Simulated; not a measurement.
# Bi2O9SrTa2, PBE: a self-consistent calculation at fixed positions

Program: an electronic-structure code (development build), plane waves with its own PAW datasets. The cell matches entry 1531920 of the Crystallography Open Database, at 1.000 times its volume per atom.

## Input

Lengths are in Å, energies in eV and positions fractional. Keys for the starting density, mixing and convergence are left out.

```yaml
crystal:
  lattice:
    - [-1.9635, 1.9635, 12.571]
    - [1.9635, -1.9635, 12.571]
    - [1.9635, 1.9635, -12.571]
  atoms:
    - { symbol: Bi, position: [0.2007, 0.2007, 0.0] }
    - { symbol: Bi, position: [0.7993, 0.7993, 0.0] }
    - { symbol: O, position: [0.5, 0.5, 0.0] }
    - { symbol: O, position: [0.3479, 0.3479, 0.0] }
    - { symbol: O, position: [0.6521, 0.6521, 0.0] }
    - { symbol: Sr, position: [0.0, 0.0, 0.0] }
    - { symbol: O, position: [0.75, 0.25, 0.5] }
    - { symbol: O, position: [0.25, 0.75, 0.5] }
    - { symbol: O, position: [0.5756, 0.0756, 0.5] }
    - { symbol: O, position: [0.0756, 0.5756, 0.5] }
    - { symbol: O, position: [0.4244, 0.9244, 0.5] }
    - { symbol: O, position: [0.9244, 0.4244, 0.5] }
    - { symbol: Ta, position: [0.414, 0.414, 0.0] }
    - { symbol: Ta, position: [0.586, 0.586, 0.0] }
kpoints:
  mp_grid: { grid: [5, 5, 6], shift: [0.0, 0.0, 0.5] }
magnetization:
  spin_polarized: false
scf:
  occupations: { method: fermi_dirac, width: 0.0644 }
  lower_state_search: "off"
hamiltonian:
  pseudopotentials: { kind: paw }
  xc: pbe
basis:
  ecutwfc: 420
```

## Result

- Free energy: -53317.1067 eV per cell, -3808.3648 eV per atom (its zero depends on the PAW datasets)
- Energy extrapolated to zero smearing: -53317.1034 eV per cell
- Valence electrons: 120
- k-points at the start of the run: 45
- Spin: not polarised

Electrons near each atom are the smooth valence density's integral over a sphere (radii in Å: Bi 1.40, O 0.95, Sr 1.40, Ta 1.40). The spheres may overlap, only waves up to 11 Å⁻¹ are summed, and the values aren't ionic charges.

| Atom | Electrons |
|---|---|
| Bi 1 | 12.54 |
| Bi 2 | 12.54 |
| O 3 | 5.72 |
| O 4 | 5.91 |
| O 5 | 5.91 |
| Sr 6 | 8.06 |
| O 7 | 5.65 |
| O 8 | 5.65 |
| O 9 | 5.81 |
| O 10 | 5.81 |
| O 11 | 5.81 |
| O 12 | 5.81 |
| Ta 13 | 12.64 |
| Ta 14 | 12.64 |

Long-wave Fourier components of the smooth valence density, as its integral over the cell times exp(-iG·r), in electrons:

| h k l | d, Å | Re | Im |
|---|---|---|---|
| 1 1 -1 | 12.571 | 1.92 | 0.00 |
| 2 2 -2 | 6.285 | 5.05 | 0.00 |
| 3 3 -3 | 4.190 | -21.4 | 0.00 |
| 1 0 -1 | 3.880 | -13.2 | 0.00 |
| 0 1 0 | 3.880 | -13.2 | 0.00 |
| 0 1 -1 | 3.880 | -13.2 | 0.00 |
| 1 0 0 | 3.880 | -13.2 | 0.00 |
| 2 1 -2 | 3.556 | -3.67 | 0.00 |
| 1 2 -2 | 3.556 | -3.67 | 0.00 |
| 1 2 -1 | 3.556 | -3.67 | 0.00 |
| 2 1 -1 | 3.556 | -3.67 | 0.00 |
| 4 4 -4 | 3.143 | -11.9 | 0.00 |
| 2 3 -3 | 3.095 | 27.7 | 0.00 |
| 3 2 -3 | 3.095 | 27.7 | 0.00 |

This state isn't known to be the ground state.
